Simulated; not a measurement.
# CuSr7O8, LDA +U: a self-consistent calculation at fixed positions

Program: an electronic-structure code (development build), plane waves with its own PAW datasets. The cell is a crystal's, with a point defect. It was generated, and needn't be a real material.

## Input

Lengths are in Å, energies in eV and positions fractional. Keys for the starting density, mixing and convergence are left out.

```yaml
crystal:
  lattice:
    - [0.0, 5.11278528, 5.11278528]
    - [5.11278528, 0.0, 5.11278528]
    - [5.11278528, 5.11278528, 0.0]
  atoms:
    - { symbol: Cu, position: [0.0, 0.0, 0.0], spin: 1.0 }
    - { symbol: Sr, position: [0.0, 0.0, 0.5] }
    - { symbol: Sr, position: [0.0, 0.5, 0.0] }
    - { symbol: Sr, position: [0.0, 0.5, 0.5] }
    - { symbol: Sr, position: [0.5, 0.0, 0.0] }
    - { symbol: Sr, position: [0.5, 0.0, 0.5] }
    - { symbol: Sr, position: [0.5, 0.5, 0.0] }
    - { symbol: Sr, position: [0.5, 0.5, 0.5] }
    - { symbol: O, position: [0.25, 0.25, 0.25] }
    - { symbol: O, position: [0.25, 0.25, 0.75] }
    - { symbol: O, position: [0.25, 0.75, 0.25] }
    - { symbol: O, position: [0.25, 0.75, 0.75] }
    - { symbol: O, position: [0.75, 0.25, 0.25] }
    - { symbol: O, position: [0.75, 0.25, 0.75] }
    - { symbol: O, position: [0.75, 0.75, 0.25] }
    - { symbol: O, position: [0.75, 0.75, 0.75] }
kpoints:
  mp_grid: { grid: [3, 3, 3], shift: [0.0, 0.0, 0.0] }
magnetization:
  spin_polarized: true
scf:
  occupations: { method: fermi_dirac }
hamiltonian:
  pseudopotentials: { kind: paw }
  xc: lda
  hubbard:
    projectors: all-electron-ortho-atomic
    sites: [{ species: Cu, l: d, u_eff: 6.59 }]
basis:
  ecutwfc: 420
```

## Result

- Free energy: -35126.0790 eV per cell, -2195.3799 eV per atom (its zero depends on the PAW datasets)
- Energy extrapolated to zero smearing: -35125.9587 eV per cell
- Valence electrons: 137
- k-points at the start of the run: 4
- Spin: collinear
- Total spin moment of the cell: about 0.4 μB

Electrons near each atom are the smooth valence density's integral over a sphere (radii in Å: Cu 1.40, Sr 1.40, O 0.95). The spheres may overlap, only waves up to 11 Å⁻¹ are summed, and the values aren't ionic charges. The spin moments are the program's own, from other spheres that don't overlap.

| Atom | Electrons | Spin moment, μB |
|---|---|---|
| Cu 1 | 17.96 | 0.07 |
| Sr 2 | 8.16 | 0.00 |
| Sr 3 | 8.16 | 0.00 |
| Sr 4 | 8.16 | 0.00 |
| Sr 5 | 8.16 | 0.00 |
| Sr 6 | 8.16 | 0.00 |
| Sr 7 | 8.16 | 0.00 |
| Sr 8 | 8.15 | 0.01 |
| O 9 | 5.61 | 0.00 |
| O 10 | 5.54 | 0.06 |
| O 11 | 5.54 | 0.06 |
| O 12 | 5.54 | 0.06 |
| O 13 | 5.54 | 0.06 |
| O 14 | 5.54 | 0.06 |
| O 15 | 5.54 | 0.06 |
| O 16 | 5.61 | 0.00 |

Eigenvalues of the Hubbard occupation matrices (spin up; spin down):

- Cu 1 3d: 0.98 0.98 1.00 1.00 1.00; 0.95 0.95 1.00 1.00 1.00

Long-wave Fourier components of the smooth valence density, as its integral over the cell times exp(-iG·r), in electrons:

| h k l | d, Å | Re | Im |
|---|---|---|---|
| 0 0 1 | 5.904 | 9.75 | 0.00 |
| 0 1 0 | 5.904 | 9.75 | 0.00 |
| 1 0 0 | 5.904 | 9.75 | 0.00 |
| 1 1 1 | 5.904 | 9.75 | 0.00 |
| 0 1 1 | 5.113 | 9.75 | 0.00 |
| 1 0 1 | 5.113 | 9.75 | 0.00 |
| 1 1 0 | 5.113 | 9.75 | 0.00 |
| 0 1 -1 | 3.615 | 10.0 | 0.00 |
| 1 0 -1 | 3.615 | 10.0 | 0.00 |
| 1 1 2 | 3.615 | 10.0 | 0.00 |
| 1 2 1 | 3.615 | 10.0 | 0.00 |
| 1 -1 0 | 3.615 | 10.0 | 0.00 |
| 2 1 1 | 3.615 | 10.0 | 0.00 |
| 0 1 2 | 3.083 | 9.93 | 0.00 |

This state isn't known to be the ground state.
